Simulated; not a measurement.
# RuB, r2SCAN: a self-consistent calculation at fixed positions

Program: an electronic-structure code (development build), plane waves with its own PAW datasets. The cell is a known structure type with other elements put in, at an estimated volume. It was generated, and needn't be a real material.

## Input

Lengths are in Å, energies in eV and positions fractional. Keys for the starting density, mixing and convergence are left out.

```yaml
crystal:
  lattice:
    - [2.691799, 0.0, 0.0]
    - [0.0, 2.691799, 0.0]
    - [0.0, 0.0, 2.691799]
  atoms:
    - { symbol: Ru, position: [0.5, 0.5, 0.5] }
    - { symbol: B, position: [0.0, 0.0, 0.0] }
kpoints:
  mp_grid: { grid: [7, 7, 7], shift: [0.0, 0.0, 0.0] }
magnetization:
  spin_polarized: false
scf:
  occupations: { method: fermi_dirac }
  lower_state_search: "off"
hamiltonian:
  pseudopotentials: { kind: paw }
  xc: r2scan
basis:
  ecutwfc: 500
```

## Result

- Free energy: -6047.1304 eV per cell, -3023.5652 eV per atom (its zero depends on the PAW datasets)
- Energy extrapolated to zero smearing: -6047.1095 eV per cell
- Valence electrons: 19
- k-points at the start of the run: 20
- Spin: not polarised

Electrons near each atom are the smooth valence density's integral over a sphere (radii in Å: Ru 1.40, B 1.15). The spheres may overlap, only waves up to 11 Å⁻¹ are summed, and the values aren't ionic charges.

| Atom | Electrons |
|---|---|
| Ru 1 | 15.70 |
| B 2 | 2.88 |

Long-wave Fourier components of the smooth valence density, as the integral over the cell of the density times exp(-iG·r), in electrons:

| h k l | d, Å | Re | Im |
|---|---|---|---|
| 0 0 1 | 2.692 | -7.59 | 0.00 |
| 0 1 0 | 2.692 | -7.59 | 0.00 |
| 1 0 0 | 2.692 | -7.59 | 0.00 |
| 0 1 1 | 1.903 | 5.59 | 0.00 |
| 0 1 -1 | 1.903 | 5.59 | 0.00 |
| 1 0 1 | 1.903 | 5.59 | 0.00 |
| 1 0 -1 | 1.903 | 5.59 | 0.00 |
| 1 1 0 | 1.903 | 5.59 | 0.00 |
| 1 -1 0 | 1.903 | 5.59 | 0.00 |
| 1 1 1 | 1.554 | -3.36 | 0.00 |
| 1 1 -1 | 1.554 | -3.36 | 0.00 |
| 1 -1 1 | 1.554 | -3.36 | 0.00 |
| 1 -1 -1 | 1.554 | -3.36 | 0.00 |
| 0 0 2 | 1.346 | 2.15 | 0.00 |

This state isn't known to be the ground state.
